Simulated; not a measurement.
# Ni2YbSi2, r2SCAN +U: a self-consistent calculation at fixed positions

Program: an electronic-structure code (development build), plane waves with its own PAW datasets. The cell is a known structure type with other elements put in, then strained and with its atoms displaced. It was generated, and needn't be a real material.

## Input

Lengths are in Å, energies in eV and positions fractional. Keys for the starting density, mixing and convergence are left out.

```yaml
crystal:
  lattice:
    - [0.044876, 4.116348, 0.031268]
    - [4.201243, 0.044876, 0.007191]
    - [2.114827, 2.044818, -4.613045]
  atoms:
    - { symbol: Ni, position: [0.735263, 0.273989, 0.497035] }
    - { symbol: Ni, position: [0.253836, 0.733121, 0.502495] }
    - { symbol: Yb, position: [0.030325, 0.015537, 0.982947] }
    - { symbol: Si, position: [0.387157, 0.362506, 0.276004] }
    - { symbol: Si, position: [0.639526, 0.636248, 0.752617] }
kpoints:
  mp_grid: { grid: [5, 5, 4], shift: [0.0, 0.5, 0.0] }
magnetization:
  spin_polarized: false
scf:
  occupations: { method: fermi_dirac }
hamiltonian:
  pseudopotentials: { kind: paw }
  xc: r2scan
  hubbard:
    projectors: all-electron-ortho-atomic
    sites:
      - { species: Ni, l: d, u_eff: 1.08 }
      - { species: Yb, l: f, u_eff: 6.62 }
basis:
  ecutwfc: 500
```

## Result

- Free energy: -26776.2137 eV per cell, -5355.2427 eV per atom (its zero depends on the PAW datasets)
- Energy extrapolated to zero smearing: -26776.1709 eV per cell
- Valence electrons: 68
- k-points at the start of the run: 51
- Spin: not polarised

Electrons near each atom are the smooth valence density's integral over a sphere (radii in Å: Ni 1.38, Yb 1.40, Si 1.40). The spheres may overlap, only waves up to 11 Å⁻¹ are summed, and the values aren't ionic charges.

| Atom | Electrons |
|---|---|
| Ni 1 | 17.94 |
| Ni 2 | 17.90 |
| Yb 3 | 22.14 |
| Si 4 | 3.73 |
| Si 5 | 3.53 |

Eigenvalues of the Hubbard occupation matrices (for one spin):

- Ni 1 3d: 0.88 0.88 0.89 0.90 0.92
- Ni 2 3d: 0.88 0.88 0.89 0.90 0.92
- Yb 3 4f: 0.99 0.99 0.99 0.99 0.99 1.00 1.00

Long-wave Fourier components of the smooth valence density, as its integral over the cell times exp(-iG·r), in electrons:

| h k l | d, Å | Re | Im |
|---|---|---|---|
| 0 0 1 | 4.632 | -12.2 | 2.13 |
| 0 1 0 | 3.830 | 12.3 | -1.75 |
| 0 1 1 | 3.821 | 19.4 | 0.34 |
| 1 0 0 | 3.782 | 14.0 | -3.38 |
| 1 0 1 | 3.740 | 18.4 | -1.05 |
| 1 1 1 | 2.972 | -8.97 | -3.73 |
| 1 -1 0 | 2.908 | -8.34 | -3.21 |
| 1 1 0 | 2.517 | 38.8 | -3.84 |
| 0 1 -1 | 2.492 | 18.7 | -2.98 |
| 1 0 -1 | 2.488 | 15.7 | -4.26 |
| 1 1 2 | 2.486 | 39.1 | -0.65 |
| 0 1 2 | 2.484 | 12.9 | 1.61 |
| 1 -1 -1 | 2.473 | 38.3 | -1.52 |
| 1 -1 1 | 2.454 | 38.1 | 1.64 |

This state isn't known to be the ground state.
